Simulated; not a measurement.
# Se2LuAs, PBE: a self-consistent calculation at fixed positions

Program: an electronic-structure code (development build), plane waves with its own PAW datasets. The cell is a known structure type with other elements put in, then strained and with its atoms displaced. It was generated, and needn't be a real material.

## Input

Lengths are in Å, energies in eV and positions fractional. Keys for the starting density, mixing and convergence are left out.

```yaml
crystal:
  lattice:
    - [3.965052, -0.010108, -0.037966]
    - [-1.99128, 3.431551, 0.029763]
    - [-0.066533, -2.2606, 7.621036]
  atoms:
    - { symbol: Se, position: [0.233218, 0.464295, 0.695696] }
    - { symbol: Se, position: [0.777744, 0.549726, 0.309673] }
    - { symbol: Lu, position: [0.482309, 0.995174, 0.501491] }
    - { symbol: As, position: [0.013845, 0.020878, 0.993217] }
kpoints:
  mp_grid: { grid: [5, 6, 3], shift: [0.5, 0.5, 0.5] }
magnetization:
  spin_polarized: false
scf:
  occupations: { method: fermi_dirac }
  lower_state_search: "off"
hamiltonian:
  pseudopotentials: { kind: paw }
  xc: pbe
basis:
  ecutwfc: 420
```

## Result

- Free energy: -30528.5826 eV per cell, -7632.1457 eV per atom (its zero depends on the PAW datasets)
- Energy extrapolated to zero smearing: -30528.5182 eV per cell
- Valence electrons: 72
- k-points at the start of the run: 45
- Spin: not polarised

Electrons near each atom are the smooth valence density's integral over a sphere (radii in Å: Se 1.40, Lu 1.40, As 1.40). The spheres may overlap, only waves up to 11 Å⁻¹ are summed, and the values aren't ionic charges.

| Atom | Electrons |
|---|---|
| Se 1 | 15.09 |
| Se 2 | 15.10 |
| Lu 3 | 23.00 |
| As 4 | 13.38 |

Long-wave Fourier components of the smooth valence density, as its integral over the cell times exp(-iG·r), in electrons:

| h k l | d, Å | Re | Im |
|---|---|---|---|
| 0 0 1 | 7.627 | -19.8 | 0.97 |
| 0 0 2 | 3.813 | 12.0 | 1.24 |
| 1 -1 0 | 3.411 | -4.63 | -1.00 |
| 0 1 -1 | 3.386 | -5.70 | -2.63 |
| 1 0 0 | 3.380 | -4.30 | -3.06 |
| 1 0 -1 | 3.292 | 5.74 | 1.22 |
| 0 1 0 | 3.288 | 6.15 | 0.17 |
| 1 -1 1 | 3.276 | 5.91 | 2.37 |
| 1 -1 -1 | 2.973 | 45.9 | 2.06 |
| 0 1 -2 | 2.932 | 45.8 | -1.46 |
| 1 0 1 | 2.921 | 45.3 | 0.32 |
| 1 0 -2 | 2.759 | 4.31 | -3.74 |
| 0 1 1 | 2.751 | 5.08 | -1.91 |
| 1 -1 2 | 2.724 | 4.41 | -0.09 |

This state isn't known to be the ground state.
